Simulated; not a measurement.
# H2YCuO8, a composed functional: a self-consistent calculation at fixed positions

Program: an electronic-structure code (development build), plane waves with its own PAW datasets. The cell is a known structure type with other elements put in, then strained and with its atoms displaced. It was generated, and needn't be a real material.

## Input

Lengths are in Å, energies in eV and positions fractional. Keys for the starting density, mixing and convergence are left out.

```yaml
crystal:
  lattice:
    - [5.672346, 0.000239, 0.006816]
    - [-2.140032, 5.348759, -0.002423]
    - [-0.232675, -2.051915, 4.322589]
  atoms:
    - { symbol: H, position: [0.042668, 0.624111, 0.383049] }
    - { symbol: H, position: [0.380445, 0.589134, 0.877745] }
    - { symbol: "Y", position: [0.738134, 0.09459, 0.702978] }
    - { symbol: Cu, position: [0.202508, 0.0849, 0.114774] }
    - { symbol: O, position: [0.916373, 0.860318, 0.608144] }
    - { symbol: O, position: [0.779315, 0.354768, 0.064188] }
    - { symbol: O, position: [0.381614, 0.77234, 0.651658] }
    - { symbol: O, position: [0.267447, 0.406672, 0.097426] }
    - { symbol: O, position: [0.031758, 0.384773, 0.588835] }
    - { symbol: O, position: [0.229121, 0.828073, 0.204492] }
    - { symbol: O, position: [0.497014, 0.349294, 0.623631] }
    - { symbol: O, position: [0.690642, 0.854444, 0.088846] }
kpoints:
  mp_grid: { grid: [4, 4, 4], shift: [0.5, 0.5, 0.0] }
magnetization:
  spin_polarized: false
scf:
  occupations: { method: fermi_dirac }
  lower_state_search: "off"
hamiltonian:
  pseudopotentials: { kind: paw }
  xc:
    exchange: { pbe: { weight: 1.0, kappa: 0.748, mu: 0.2503 } }
    correlation: pbesol
basis:
  ecutwfc: 420
```

## Result

- Free energy: -15085.7873 eV per cell, -1257.1489 eV per atom (its zero depends on the PAW datasets)
- Energy extrapolated to zero smearing: -15085.4939 eV per cell
- Valence electrons: 80
- k-points at the start of the run: 32
- Spin: not polarised

Electrons near each atom are the smooth valence density's integral over a sphere (radii in Å: H 0.66, Y 1.40, Cu 1.40, O 0.95). The spheres may overlap, only waves up to 11 Å⁻¹ are summed, and the values aren't ionic charges.

| Atom | Electrons |
|---|---|
| H 1 | 0.33 |
| H 2 | 0.35 |
| Y 3 | 10.21 |
| Cu 4 | 19.04 |
| O 5 | 5.46 |
| O 6 | 5.59 |
| O 7 | 5.33 |
| O 8 | 5.36 |
| O 9 | 5.31 |
| O 10 | 5.39 |
| O 11 | 5.22 |
| O 12 | 5.23 |

Long-wave Fourier components of the smooth valence density, as its integral over the cell times exp(-iG·r), in electrons:

| h k l | d, Å | Re | Im |
|---|---|---|---|
| 1 0 0 | 5.138 | 4.31 | -11.1 |
| 0 1 0 | 4.832 | 14.8 | -8.76 |
| 1 -1 0 | 4.625 | 5.08 | -0.30 |
| 0 0 1 | 4.323 | 9.78 | -2.53 |
| 0 1 -1 | 4.253 | 8.14 | -1.40 |
| 1 0 -1 | 3.737 | 17.5 | -4.43 |
| 1 -1 1 | 3.558 | -3.54 | -14.2 |
| 1 1 -1 | 3.052 | 9.93 | -19.1 |
| 1 0 1 | 2.999 | -15.0 | -12.9 |
| 1 1 0 | 2.953 | 2.21 | -6.59 |
| 1 -1 -1 | 2.869 | 18.2 | 1.68 |
| 2 -1 0 | 2.812 | -8.72 | -11.8 |
| 1 -2 1 | 2.748 | 8.12 | -10.9 |
| 0 1 1 | 2.698 | 6.04 | -11.2 |

This state isn't known to be the ground state.
